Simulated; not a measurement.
# LaN, r2SCAN: a self-consistent calculation at fixed positions

Program: an electronic-structure code (development build), plane waves with its own PAW datasets. The cell is a known structure type with other elements put in, then strained and with its atoms displaced. It was generated, and needn't be a real material.

## Input

Lengths are in Å, energies in eV and positions fractional. Keys for the starting density, mixing and convergence are left out.

```yaml
crystal:
  lattice:
    - [0.052105, 2.616015, 2.561317]
    - [2.533538, 0.061856, 2.551566]
    - [2.512743, 2.58547, 0.08265]
  atoms:
    - { symbol: La, position: [0.946125, 0.019932, 0.022902] }
    - { symbol: "N", position: [0.458487, 0.547618, 0.600847] }
kpoints:
  mp_grid: { grid: [6, 6, 6], shift: [0.5, 0.5, 0.5] }
magnetization:
  spin_polarized: false
scf:
  occupations: { method: methfessel_paxton, width: 0.2858 }
  lower_state_search: "off"
hamiltonian:
  pseudopotentials: { kind: paw }
  xc: r2scan
basis:
  ecutwfc: 500
```

## Result

- Free energy: -6652.0443 eV per cell, -3326.0222 eV per atom (its zero depends on the PAW datasets)
- Energy extrapolated to zero smearing: -6652.0449 eV per cell
- Valence electrons: 16
- k-points at the start of the run: 108
- Spin: not polarised

Electrons near each atom are the smooth valence density's integral over a sphere (radii in Å: La 1.40, N 1.02). The spheres may overlap, only waves up to 11 Å⁻¹ are summed, and the values aren't ionic charges.

| Atom | Electrons |
|---|---|
| La 1 | 8.52 |
| N 2 | 4.96 |

Long-wave Fourier components of the smooth valence density, as its integral over the cell times exp(-iG·r), in electrons:

| h k l | d, Å | Re | Im |
|---|---|---|---|
| 1 1 1 | 2.993 | 1.25 | 2.54 |
| 1 0 0 | 2.911 | 0.28 | 0.39 |
| 0 1 0 | 2.899 | 0.49 | 0.54 |
| 0 0 1 | 2.865 | 0.96 | 1.50 |
| 1 0 1 | 2.568 | 5.85 | -0.58 |
| 1 1 0 | 2.513 | 5.85 | 0.47 |
| 0 1 1 | 2.496 | 4.47 | -3.19 |
| 2 1 1 | 1.830 | 2.39 | -0.33 |
| 1 1 2 | 1.800 | 1.24 | -1.64 |
| 1 2 1 | 1.797 | 1.73 | -1.40 |
| 1 -1 0 | 1.780 | 2.01 | 1.19 |
| 0 1 -1 | 1.765 | 2.19 | 0.52 |
| 1 0 -1 | 1.746 | 1.53 | 1.49 |
| 2 1 2 | 1.567 | -0.30 | 1.05 |

This state isn't known to be the ground state.
